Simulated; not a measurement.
# Ni2P4, PBE: a self-consistent calculation at fixed positions

Program: an electronic-structure code (development build), plane waves with its own PAW datasets. The cell matches entry 4003030 of the Crystallography Open Database, at 0.984 times its volume per atom.

## Input

Lengths are in Å, energies in eV and positions fractional. Keys for the starting density, mixing and convergence are left out.

```yaml
crystal:
  lattice:
    - [3.170225, 2.792933, 0.0]
    - [3.170225, -2.792933, 0.0]
    - [2.767956, 0.0, -4.866943]
  atoms:
    - { symbol: Ni, position: [0.5, 0.0, 0.0] }
    - { symbol: Ni, position: [0.0, 0.5, 0.5] }
    - { symbol: P, position: [0.31402, 0.0838, 0.66391] }
    - { symbol: P, position: [0.9162, 0.68598, 0.83609] }
    - { symbol: P, position: [0.68598, 0.9162, 0.33609] }
    - { symbol: P, position: [0.0838, 0.31402, 0.16391] }
kpoints:
  mp_grid: { grid: [5, 5, 4], shift: [0.0, 0.0, 0.0] }
magnetization:
  spin_polarized: false
scf:
  occupations: { method: methfessel_paxton, width: 0.0366 }
  lower_state_search: "off"
hamiltonian:
  pseudopotentials: { kind: paw }
  xc: pbe
basis:
  ecutwfc: 420
```

## Result

- Free energy: -14704.4517 eV per cell, -2450.7420 eV per atom (its zero depends on the PAW datasets)
- Energy extrapolated to zero smearing: -14704.4517 eV per cell
- Valence electrons: 56
- k-points at the start of the run: 33
- Spin: not polarised

Electrons near each atom are the smooth valence density's integral over a sphere (radii in Å: Ni 1.38, P 1.39). The spheres may overlap, only waves up to 11 Å⁻¹ are summed, and the values aren't ionic charges.

| Atom | Electrons |
|---|---|
| Ni 1 | 18.24 |
| Ni 2 | 18.24 |
| P 3 | 5.02 |
| P 4 | 5.02 |
| P 5 | 5.02 |
| P 6 | 5.02 |

Long-wave Fourier components of the smooth valence density, as its integral over the cell times exp(-iG·r), in electrons:

| h k l | d, Å | Re | Im |
|---|---|---|---|
| 0 1 0 | 3.923 | 2.55 | 0.00 |
| 1 0 0 | 3.923 | 2.55 | 0.00 |
| 0 1 1 | 3.771 | 24.7 | 0.00 |
| 1 0 1 | 3.771 | -24.7 | 0.00 |
| 1 -1 0 | 2.793 | -25.5 | 0.00 |
| 1 1 0 | 2.756 | -30.7 | 0.00 |
| 0 1 -1 | 2.635 | 24.8 | 0.00 |
| 1 0 -1 | 2.635 | -24.8 | 0.00 |
| 1 1 2 | 2.556 | -25.8 | 0.00 |
| 0 1 2 | 2.499 | -3.14 | 0.00 |
| 1 0 2 | 2.499 | -3.14 | 0.00 |
| 0 0 2 | 2.433 | 22.3 | 0.00 |
| 1 -1 1 | 2.422 | 3.24 | 0.00 |
| 1 -1 -1 | 2.422 | -3.24 | 0.00 |

This state isn't known to be the ground state.
